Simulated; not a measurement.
# Zr2Tl4, a composed functional: a self-consistent calculation at fixed positions

Program: an electronic-structure code (development build), plane waves with its own PAW datasets. The cell is a known structure type with other elements put in, then strained and with its atoms displaced. It was generated, and needn't be a real material.

## Input

Lengths are in Å, energies in eV and positions fractional. Keys for the starting density, mixing and convergence are left out.

```yaml
crystal:
  lattice:
    - [-2.699581, 3.876718, 4.049512]
    - [5.405638, 0.027859, -0.022908]
    - [2.744253, 4.043664, -4.183266]
  atoms:
    - { symbol: Zr, position: [0.776912, 0.51499, 0.730691] }
    - { symbol: Zr, position: [0.227952, 0.473944, 0.28137] }
    - { symbol: Tl, position: [0.222158, 0.172315, 0.897324] }
    - { symbol: Tl, position: [0.604447, 0.167886, 0.285192] }
    - { symbol: Tl, position: [0.797292, 0.832025, 0.122913] }
    - { symbol: Tl, position: [0.363537, 0.82222, 0.721682] }
kpoints:
  mp_grid: { grid: [3, 4, 3], shift: [0.0, 0.5, 0.0] }
magnetization:
  spin_polarized: false
scf:
  occupations: { method: fermi_dirac }
  lower_state_search: "off"
hamiltonian:
  pseudopotentials: { kind: paw }
  xc: { exchange: r2scan, correlation: pbe }
basis:
  ecutwfc: 500
```

## Result

- Free energy: -54212.6140 eV per cell, -9035.4357 eV per atom (its zero depends on the PAW datasets)
- Energy extrapolated to zero smearing: -54212.5067 eV per cell
- Valence electrons: 76
- k-points at the start of the run: 18
- Spin: not polarised

Electrons near each atom are the smooth valence density's integral over a sphere (radii in Å: Zr 1.40, Tl 1.40). The spheres may overlap, only waves up to 11 Å⁻¹ are summed, and the values aren't ionic charges.

| Atom | Electrons |
|---|---|
| Zr 1 | 9.66 |
| Zr 2 | 9.66 |
| Tl 3 | 11.37 |
| Tl 4 | 11.33 |
| Tl 5 | 11.33 |
| Tl 6 | 11.33 |

Long-wave Fourier components of the smooth valence density, as its integral over the cell times exp(-iG·r), in electrons:

| h k l | d, Å | Re | Im |
|---|---|---|---|
| 0 0 1 | 5.796 | 8.98 | -0.83 |
| 1 0 0 | 5.604 | -7.51 | -1.90 |
| 1 -1 -1 | 4.532 | 4.01 | 1.28 |
| 0 1 0 | 4.496 | 1.64 | -0.42 |
| 0 1 1 | 4.486 | -0.01 | -1.55 |
| 1 -1 0 | 4.442 | -0.05 | -2.10 |
| 1 0 -1 | 4.103 | -3.03 | -0.86 |
| 1 0 1 | 3.958 | 13.6 | 0.17 |
| 1 -1 -2 | 3.068 | 12.8 | 1.16 |
| 0 1 -1 | 3.032 | 11.2 | 0.65 |
| 0 1 2 | 3.023 | 23.2 | -2.28 |
| 2 -1 -1 | 2.996 | -9.96 | 1.13 |
| 1 1 0 | 2.989 | -9.63 | 1.22 |
| 1 -1 1 | 2.985 | 21.8 | -2.46 |

This state isn't known to be the ground state.
